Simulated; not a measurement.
# YKS2, r2SCAN: a self-consistent calculation at fixed positions

Program: an electronic-structure code (development build), plane waves with its own PAW datasets. The cell is strained, with displaced atoms. It was generated, and needn't be a real material.

## Input

Lengths are in Å, energies in eV and positions fractional. Keys for the starting density, mixing and convergence are left out.

```yaml
crystal:
  lattice:
    - [3.969428, 0.026637, -0.077499]
    - [-1.961646, 3.534202, 0.052724]
    - [-0.155953, -2.335742, 7.303946]
  atoms:
    - { symbol: "Y", position: [0.512207, 0.985708, 0.504945] }
    - { symbol: K, position: [0.992642, 0.018966, 0.000117] }
    - { symbol: S, position: [0.250545, 0.485519, 0.696473] }
    - { symbol: S, position: [0.755435, 0.524031, 0.299821] }
kpoints:
  mp_grid: { grid: [5, 5, 3], shift: [0.0, 0.5, 0.0] }
magnetization:
  spin_polarized: false
scf:
  occupations: { method: fermi_dirac }
  lower_state_search: "off"
hamiltonian:
  pseudopotentials: { kind: paw }
  xc: r2scan
basis:
  ecutwfc: 500
```

## Result

- Free energy: -7222.5109 eV per cell, -1805.6277 eV per atom (its zero depends on the PAW datasets)
- Energy extrapolated to zero smearing: -7222.5109 eV per cell
- Valence electrons: 32
- k-points at the start of the run: 38
- Spin: not polarised

Electrons near each atom are the smooth valence density's integral over a sphere (radii in Å: Y 1.40, K 1.40, S 1.32). The spheres may overlap, only waves up to 11 Å⁻¹ are summed, and the values aren't ionic charges.

| Atom | Electrons |
|---|---|
| Y 1 | 8.81 |
| K 2 | 7.85 |
| S 3 | 5.45 |
| S 4 | 5.42 |

Long-wave Fourier components of the smooth valence density, as the integral over the cell of the density times exp(-iG·r), in electrons:

| h k l | d, Å | Re | Im |
|---|---|---|---|
| 0 0 1 | 7.309 | -4.87 | 0.22 |
| 0 0 2 | 3.655 | 6.45 | -0.53 |
| 0 1 -1 | 3.497 | 1.07 | -1.47 |
| 1 0 0 | 3.423 | -0.19 | 0.71 |
| 1 -1 0 | 3.421 | 0.42 | 1.94 |
| 0 1 0 | 3.383 | 4.91 | 0.08 |
| 1 0 -1 | 3.348 | 5.23 | 0.18 |
| 1 -1 1 | 3.250 | 4.90 | -0.38 |
| 0 1 -2 | 2.967 | 14.6 | -0.07 |
| 1 -1 -1 | 2.966 | 14.9 | 0.14 |
| 1 0 1 | 2.900 | 14.7 | -0.35 |
| 0 1 1 | 2.769 | 1.91 | -0.90 |
| 1 0 -2 | 2.768 | 2.66 | 0.18 |
| 1 -1 2 | 2.660 | 2.21 | 1.85 |

This state isn't known to be the ground state.
